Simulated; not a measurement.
# Co2MoB4, PBE: a self-consistent calculation at fixed positions

Program: an electronic-structure code (development build), plane waves with its own PAW datasets. The cell is disordered. It was generated, and needn't be a real material.

## Input

Lengths are in Å, energies in eV and positions fractional. Keys for the starting density, mixing and convergence are left out.

```yaml
crystal:
  lattice:
    - [4.740036, -0.657267, -0.332018]
    - [-0.216096, 3.421214, -0.09985]
    - [-0.172975, -0.131616, 3.986007]
  atoms:
    - { symbol: Co, position: [0.15026, 0.059319, 0.282093] }
    - { symbol: Co, position: [0.370791, 0.325497, 0.813798] }
    - { symbol: Mo, position: [0.735975, 0.440488, 0.347397] }
    - { symbol: B, position: [0.769888, 0.742459, 0.869598] }
    - { symbol: B, position: [0.491238, 0.875844, 0.539834] }
    - { symbol: B, position: [0.109625, 0.753316, 0.709679] }
    - { symbol: B, position: [0.484947, 0.867432, 0.089091] }
kpoints:
  mp_grid: { grid: [4, 5, 5], shift: [0.0, 0.5, 0.0] }
magnetization:
  spin_polarized: false
scf:
  occupations: { method: fermi_dirac }
  lower_state_search: "off"
hamiltonian:
  pseudopotentials: { kind: paw }
  xc: pbe
basis:
  ecutwfc: 420
```

## Result

- Free energy: -15830.8854 eV per cell, -2261.5551 eV per atom (its zero depends on the PAW datasets)
- Energy extrapolated to zero smearing: -15830.8104 eV per cell
- Valence electrons: 60
- k-points at the start of the run: 51
- Spin: not polarised

Electrons near each atom are the smooth valence density's integral over a sphere (radii in Å: Co 1.39, Mo 1.40, B 1.15). The spheres may overlap, only waves up to 11 Å⁻¹ are summed, and the values aren't ionic charges.

| Atom | Electrons |
|---|---|
| Co 1 | 17.31 |
| Co 2 | 17.78 |
| Mo 3 | 13.16 |
| B 4 | 3.21 |
| B 5 | 3.33 |
| B 6 | 3.10 |
| B 7 | 3.40 |

Long-wave Fourier components of the smooth valence density, as its integral over the cell times exp(-iG·r), in electrons:

| h k l | d, Å | Re | Im |
|---|---|---|---|
| 1 0 0 | 4.668 | -4.82 | -11.7 |
| 0 0 1 | 3.955 | -2.32 | -6.12 |
| 0 1 0 | 3.351 | 0.44 | -14.3 |
| 1 0 -1 | 3.217 | -9.45 | 8.34 |
| 1 -1 0 | 3.032 | 19.1 | -17.5 |
| 1 0 1 | 2.851 | -0.22 | -17.4 |
| 0 1 -1 | 2.667 | -2.82 | 9.43 |
| 1 1 0 | 2.491 | 0.20 | -6.46 |
| 0 1 1 | 2.459 | 1.11 | -12.1 |
| 1 -1 -1 | 2.412 | 10.7 | 0.93 |
| 1 -1 1 | 2.401 | -2.63 | 5.61 |
| 2 0 0 | 2.334 | -8.36 | -0.93 |
| 1 1 -1 | 2.239 | 19.9 | 16.2 |
| 2 -1 0 | 2.131 | -2.79 | -16.3 |

This state isn't known to be the ground state.
